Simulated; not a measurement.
# Ag2, a composed functional: a self-consistent calculation at fixed positions

Program: an electronic-structure code (development build), plane waves with its own PAW datasets. The cell is strained, with displaced atoms. It was generated, and needn't be a real material.

## Input

Lengths are in Å, energies in eV and positions fractional. Keys for the starting density, mixing and convergence are left out.

```yaml
crystal:
  lattice:
    - [-2.150893, 4.175794, 2.079768]
    - [2.058462, -0.018903, 2.025143]
    - [2.013896, 2.006566, 0.025664]
  atoms:
    - { symbol: Ag, position: [0.007833, 0.987345, 0.023788] }
    - { symbol: Ag, position: [0.500205, 0.494829, 0.966296] }
kpoints:
  mp_grid: { grid: [2, 5, 5], shift: [0, 0, 0] }
magnetization:
  spin_polarized: false
scf:
  occupations: { method: fermi_dirac, width: 0.0166 }
hamiltonian:
  pseudopotentials: { kind: paw }
  xc: { exchange: pbe, correlation: pbe, exx: { coeff: 0.075 } }
basis:
  ecutwfc: 420
```

## Result

The hybrid ran on the mesh above. Its free energy and density were then corrected to a 4×7×8 mesh, by adding the change that a PBE run showed between the two meshes.

- Free energy: -15182.6721 eV per cell, -7591.3361 eV per atom (its zero depends on the PAW datasets)
- Valence electrons: 38
- k-points at the start of the run: 26
- Spin: not polarised

Electrons near each atom are the smooth valence density's integral over a sphere (radii in Å: Ag 1.40). The spheres may overlap, only waves up to 11 Å⁻¹ are summed, and the values aren't ionic charges.

| Atom | Electrons |
|---|---|
| Ag 1 | 18.12 |
| Ag 2 | 18.12 |

Long-wave Fourier components of the smooth valence density, as its integral over the cell times exp(-iG·r), in electrons:

| h k l | d, Å | Re | Im |
|---|---|---|---|
| 1 0 0 | 4.835 | -0.02 | -0.77 |
| 0 1 1 | 2.454 | 0.29 | -3.31 |
| 0 1 0 | 2.441 | -0.03 | 0.49 |
| 1 0 1 | 2.425 | 0.03 | -4.27 |
| 2 0 0 | 2.417 | 20.9 | -1.05 |
| 1 -1 0 | 2.374 | 20.5 | -1.67 |
| 1 1 1 | 2.347 | 19.9 | 1.24 |
| 0 0 1 | 2.307 | 19.6 | 0.61 |
| 1 -1 -1 | 2.058 | 17.1 | -1.93 |
| 2 0 1 | 2.050 | 16.8 | -0.33 |
| 1 1 0 | 2.026 | 17.0 | 0.52 |
| 2 -1 0 | 1.916 | -0.12 | -1.12 |
| 2 1 1 | 1.881 | 0.11 | -3.12 |
| 1 0 -1 | 1.853 | 0.13 | 2.33 |

This state isn't known to be the ground state.
